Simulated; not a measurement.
# Cu2Sc2O4, r2SCAN +U: a self-consistent calculation at fixed positions

Program: an electronic-structure code (development build), plane waves with its own PAW datasets. The cell matches entry 4000156 of the Crystallography Open Database, at 1.031 times its volume per atom.

## Input

Lengths are in Å, energies in eV and positions fractional. Keys for the starting density, mixing and convergence are left out.

```yaml
crystal:
  lattice:
    - [3.247079, 0.0, 0.0]
    - [-1.62354, 2.812058, 0.0]
    - [0.0, 0.0, 11.500736]
  atoms:
    - { symbol: Cu, position: [0.3333, 0.6667, 0.25] }
    - { symbol: Cu, position: [0.6666, 0.3333, 0.75] }
    - { symbol: Sc, position: [0.0, 0.0, 0.5] }
    - { symbol: Sc, position: [0.0, 0.0, 0.0] }
    - { symbol: O, position: [0.3333, 0.6667, 0.08928] }
    - { symbol: O, position: [0.6666, 0.3333, 0.58928] }
    - { symbol: O, position: [0.3333, 0.6667, 0.41072] }
    - { symbol: O, position: [0.6667, 0.3334, 0.91072] }
kpoints:
  mp_grid: { grid: [6, 6, 2], shift: [0.0, 0.0, 0.5] }
magnetization:
  spin_polarized: false
scf:
  occupations: { method: fermi_dirac }
hamiltonian:
  pseudopotentials: { kind: paw }
  xc: r2scan
  hubbard:
    projectors: all-electron-ortho-atomic
    sites: [{ species: Cu, l: d, u_eff: 6.44 }]
    double_counting: amf
basis:
  ecutwfc: 500
```

## Result

- Free energy: -19828.5761 eV per cell, -2478.5720 eV per atom (its zero depends on the PAW datasets)
- Energy extrapolated to zero smearing: -19828.5761 eV per cell
- Valence electrons: 84
- k-points at the start of the run: 36
- Spin: not polarised

Electrons near each atom are the smooth valence density's integral over a sphere (radii in Å: Cu 1.40, Sc 1.40, O 0.95). The spheres may overlap, only waves up to 11 Å⁻¹ are summed, and the values aren't ionic charges.

| Atom | Electrons |
|---|---|
| Cu 1 | 18.89 |
| Cu 2 | 18.89 |
| Sc 3 | 9.83 |
| Sc 4 | 9.83 |
| O 5 | 5.79 |
| O 6 | 5.79 |
| O 7 | 5.79 |
| O 8 | 5.79 |

Eigenvalues of the Hubbard occupation matrices (for one spin):

- Cu 1 3d: 0.82 0.99 0.99 1.00 1.00
- Cu 2 3d: 0.82 0.99 0.99 1.00 1.00

Long-wave Fourier components of the smooth valence density, as its integral over the cell times exp(-iG·r), in electrons:

| h k l | d, Å | Re | Im |
|---|---|---|---|
| 0 0 2 | 5.750 | -7.08 | 0.00 |
| 0 0 4 | 2.875 | 29.8 | 0.00 |
| 0 1 0 | 2.812 | -11.0 | 0.00 |
| 1 -1 0 | 2.812 | -11.0 | -0.01 |
| 1 0 0 | 2.812 | -11.0 | -0.01 |
| 0 1 1 | 2.732 | 31.8 | 0.00 |
| 0 1 -1 | 2.732 | -31.8 | 0.00 |
| 1 -1 1 | 2.732 | 31.8 | 0.01 |
| 1 -1 -1 | 2.732 | -31.8 | -0.01 |
| 1 0 1 | 2.732 | -31.8 | -0.01 |
| 1 0 -1 | 2.732 | 31.8 | 0.01 |
| 0 1 2 | 2.526 | 20.6 | 0.00 |
| 0 1 -2 | 2.526 | 20.6 | 0.00 |
| 1 -1 2 | 2.526 | 20.6 | 0.00 |

This state isn't known to be the ground state.
